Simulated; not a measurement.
# ReLa2I6, a composed functional: a self-consistent calculation at fixed positions

Program: an electronic-structure code (development build), plane waves with its own PAW datasets. The cell is a known structure type with other elements put in, at an estimated volume. It was generated, and needn't be a real material.

## Input

Lengths are in Å, energies in eV and positions fractional. Keys for the starting density, mixing and convergence are left out.

```yaml
crystal:
  lattice:
    - [0.0, 5.48508778, 5.48508778]
    - [5.48508778, 0.0, 5.48508778]
    - [5.48508778, 5.48508778, 0.0]
  atoms:
    - { symbol: Re, position: [0.0, 0.0, 0.0] }
    - { symbol: La, position: [0.25, 0.25, 0.25] }
    - { symbol: La, position: [0.75, 0.75, 0.75] }
    - { symbol: I, position: [0.76, 0.24, 0.24] }
    - { symbol: I, position: [0.24, 0.76, 0.24] }
    - { symbol: I, position: [0.24, 0.76, 0.76] }
    - { symbol: I, position: [0.76, 0.24, 0.76] }
    - { symbol: I, position: [0.24, 0.24, 0.76] }
    - { symbol: I, position: [0.76, 0.76, 0.24] }
kpoints:
  mp_grid: { grid: [3, 3, 3], shift: [0.0, 0.0, 0.0] }
magnetization:
  spin_polarized: false
scf:
  occupations: { method: fermi_dirac }
  lower_state_search: "off"
hamiltonian:
  pseudopotentials: { kind: paw }
  xc: { exchange: r2scan, correlation: pbesol }
basis:
  ecutwfc: 500
```

## Result

- Free energy: -68675.2718 eV per cell, -7630.5858 eV per atom (its zero depends on the PAW datasets)
- Energy extrapolated to zero smearing: -68675.1027 eV per cell
- Valence electrons: 139
- k-points at the start of the run: 4
- Spin: not polarised

Electrons near each atom are the smooth valence density's integral over a sphere (radii in Å: Re 1.40, La 1.40, I 1.40). The spheres may overlap, only waves up to 11 Å⁻¹ are summed, and the values aren't ionic charges.

| Atom | Electrons |
|---|---|
| Re 1 | 13.94 |
| La 2 | 8.03 |
| La 3 | 8.03 |
| I 4 | 15.18 |
| I 5 | 15.18 |
| I 6 | 15.18 |
| I 7 | 15.18 |
| I 8 | 15.18 |
| I 9 | 15.18 |

Long-wave Fourier components of the smooth valence density, as its integral over the cell times exp(-iG·r), in electrons:

| h k l | d, Å | Re | Im |
|---|---|---|---|
| 0 0 1 | 6.334 | 18.6 | 0.00 |
| 0 1 0 | 6.334 | 18.6 | 0.00 |
| 1 0 0 | 6.334 | 18.6 | 0.00 |
| 1 1 1 | 6.334 | 18.6 | 0.00 |
| 0 1 1 | 5.485 | 26.4 | 0.00 |
| 1 0 1 | 5.485 | 26.4 | 0.00 |
| 1 1 0 | 5.485 | 26.4 | 0.00 |
| 0 1 -1 | 3.878 | -2.61 | 0.00 |
| 1 0 -1 | 3.878 | -2.61 | 0.00 |
| 1 1 2 | 3.878 | -2.61 | 0.00 |
| 1 2 1 | 3.878 | -2.61 | 0.00 |
| 1 -1 0 | 3.878 | -2.61 | 0.00 |
| 2 1 1 | 3.878 | -2.61 | 0.00 |
| 1 1 -1 | 3.308 | 7.90 | 0.00 |

This state isn't known to be the ground state.
